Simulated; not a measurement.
# Ag2F6Rb2, PBE: a self-consistent calculation at fixed positions

Program: an electronic-structure code (development build), plane waves with its own PAW datasets. The cell is strained, with displaced atoms. It was generated, and needn't be a real material.

## Input

Lengths are in Å, energies in eV and positions fractional. Keys for the starting density, mixing and convergence are left out.

```yaml
crystal:
  lattice:
    - [-3.228412, 3.239288, 4.261104]
    - [3.069729, -3.297461, 4.185661]
    - [3.234563, 3.303611, -4.304768]
  atoms:
    - { symbol: Ag, position: [0.447247, 0.009789, 0.400498] }
    - { symbol: Ag, position: [0.020072, 0.522994, 0.511724] }
    - { symbol: F, position: [0.73748, 0.278184, 0.539989] }
    - { symbol: F, position: [0.272426, 0.771027, 0.555095] }
    - { symbol: Rb, position: [0.217059, 0.216546, 0.944995] }
    - { symbol: Rb, position: [0.738308, 0.728034, 0.963623] }
    - { symbol: F, position: [0.715075, 0.276007, 0.93716] }
    - { symbol: F, position: [0.222728, 0.285671, 0.482993] }
    - { symbol: F, position: [0.300536, 0.799231, 0.068221] }
    - { symbol: F, position: [0.738384, 0.688235, 0.495468] }
kpoints:
  mp_grid: { grid: [4, 4, 4], shift: [0.5, 0.5, 0.5] }
magnetization:
  spin_polarized: false
scf:
  occupations: { method: methfessel_paxton, width: 0.0304 }
  lower_state_search: "off"
hamiltonian:
  pseudopotentials: { kind: paw }
  xc: pbe
basis:
  ecutwfc: 420
```

## Result

- Free energy: -26561.4439 eV per cell, -2656.1444 eV per atom (its zero depends on the PAW datasets)
- Energy extrapolated to zero smearing: -26561.4439 eV per cell
- Valence electrons: 98
- k-points at the start of the run: 32
- Spin: not polarised

Electrons near each atom are the smooth valence density's integral over a sphere (radii in Å: Ag 1.40, F 0.96, Rb 1.40). The spheres may overlap, only waves up to 11 Å⁻¹ are summed, and the values aren't ionic charges.

| Atom | Electrons |
|---|---|
| Ag 1 | 19.77 |
| Ag 2 | 18.23 |
| F 3 | 6.74 |
| F 4 | 6.70 |
| Rb 5 | 7.45 |
| Rb 6 | 7.47 |
| F 7 | 6.63 |
| F 8 | 6.70 |
| F 9 | 7.20 |
| F 10 | 6.66 |

Long-wave Fourier components of the smooth valence density, as the integral over the cell of the density times exp(-iG·r), in electrons:

| h k l | d, Å | Re | Im |
|---|---|---|---|
| 0 1 -1 | 5.205 | 4.47 | 10.0 |
| 1 0 -1 | 5.143 | 1.92 | -3.51 |
| 1 0 0 | 5.138 | -2.61 | -6.64 |
| 0 1 0 | 4.961 | -2.79 | 0.83 |
| 0 0 1 | 4.542 | -29.5 | -1.65 |
| 1 -1 0 | 4.535 | -30.3 | -10.0 |
| 1 1 -1 | 4.221 | 28.8 | -11.5 |
| 1 -1 1 | 3.271 | 20.3 | 8.02 |
| 1 -1 -1 | 3.151 | 22.6 | -1.88 |
| 1 1 -2 | 3.150 | -19.3 | 15.8 |
| 2 0 -1 | 3.117 | -23.6 | 7.31 |
| 0 2 -1 | 3.063 | -20.1 | 16.3 |
| 1 1 0 | 3.037 | -22.1 | -9.78 |
| 0 1 -2 | 2.772 | -21.4 | -10.2 |

This state isn't known to be the ground state.
